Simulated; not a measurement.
# Ga8Se8, r2SCAN: a self-consistent calculation at fixed positions

Program: an electronic-structure code (development build), plane waves with its own PAW datasets. The cell is strained, with displaced atoms. It was generated, and needn't be a real material.

## Input

Lengths are in Å, energies in eV and positions fractional. Keys for the starting density, mixing and convergence are left out.

```yaml
crystal:
  lattice:
    - [3.743635, -0.066389, -0.042299]
    - [-1.929312, 3.297354, 0.036302]
    - [-0.360356, 0.149059, 31.592631]
  atoms:
    - { symbol: Ga, position: [0.986725, 0.973106, 0.038217] }
    - { symbol: Ga, position: [0.028379, 0.044865, 0.538174] }
    - { symbol: Se, position: [0.670199, 0.332796, 0.925978] }
    - { symbol: Se, position: [0.364109, 0.679596, 0.425047] }
    - { symbol: Ga, position: [0.336324, 0.671298, 0.209652] }
    - { symbol: Ga, position: [0.676215, 0.323351, 0.711527] }
    - { symbol: Ga, position: [0.343234, 0.71513, 0.289901] }
    - { symbol: Ga, position: [0.679538, 0.325539, 0.78743] }
    - { symbol: Ga, position: [0.032557, 0.036107, 0.963842] }
    - { symbol: Ga, position: [0.972179, 0.964155, 0.461563] }
    - { symbol: Se, position: [0.995153, 0.003494, 0.182394] }
    - { symbol: Se, position: [0.985417, 0.975075, 0.678492] }
    - { symbol: Se, position: [0.981105, 0.007612, 0.324599] }
    - { symbol: Se, position: [0.008207, 0.994014, 0.827157] }
    - { symbol: Se, position: [0.629988, 0.312822, 0.077219] }
    - { symbol: Se, position: [0.298502, 0.6853, 0.570621] }
kpoints:
  mp_grid: { grid: [6, 6, 1], shift: [0.5, 0.5, 0.0] }
magnetization:
  spin_polarized: false
scf:
  occupations: { method: fermi_dirac, width: 0.0898 }
  lower_state_search: "off"
hamiltonian:
  pseudopotentials: { kind: paw }
  xc: r2scan
basis:
  ecutwfc: 500
```

## Result

- Free energy: -74156.8929 eV per cell, -4634.8058 eV per atom (its zero depends on the PAW datasets)
- Energy extrapolated to zero smearing: -74156.8928 eV per cell
- Valence electrons: 232
- k-points at the start of the run: 18
- Spin: not polarised

Electrons near each atom are the smooth valence density's integral over a sphere (radii in Å: Ga 1.40, Se 1.40). The spheres may overlap, only waves up to 11 Å⁻¹ are summed, and the values aren't ionic charges.

| Atom | Electrons |
|---|---|
| Ga 1 | 12.14 |
| Ga 2 | 12.29 |
| Se 3 | 15.11 |
| Se 4 | 15.18 |
| Ga 5 | 12.35 |
| Ga 6 | 12.26 |
| Ga 7 | 12.19 |
| Ga 8 | 12.10 |
| Ga 9 | 12.16 |
| Ga 10 | 12.23 |
| Se 11 | 15.28 |
| Se 12 | 15.18 |
| Se 13 | 15.17 |
| Se 14 | 15.10 |
| Se 15 | 15.09 |
| Se 16 | 15.21 |

Long-wave Fourier components of the smooth valence density, as the integral over the cell of the density times exp(-iG·r), in electrons:

| h k l | d, Å | Re | Im |
|---|---|---|---|
| 0 0 1 | 31.586 | -0.39 | -1.06 |
| 0 0 2 | 15.793 | -0.53 | 1.25 |
| 0 0 3 | 10.528 | -0.98 | 0.34 |
| 0 0 4 | 7.896 | 22.6 | 1.02 |
| 0 0 5 | 6.317 | -1.07 | 1.19 |
| 0 0 6 | 5.264 | 0.71 | -6.63 |
| 0 0 7 | 4.512 | 0.54 | 2.35 |
| 0 0 8 | 3.948 | -113 | 6.17 |
| 0 0 9 | 3.510 | 5.51 | 8.48 |
| 1 -1 0 | 3.296 | 37.0 | -1.65 |
| 1 -1 -1 | 3.286 | -30.8 | -33.4 |
| 1 -1 1 | 3.270 | 36.6 | -38.4 |
| 0 1 0 | 3.263 | 48.2 | 1.45 |
| 0 1 1 | 3.248 | 31.5 | -40.4 |

This state isn't known to be the ground state.
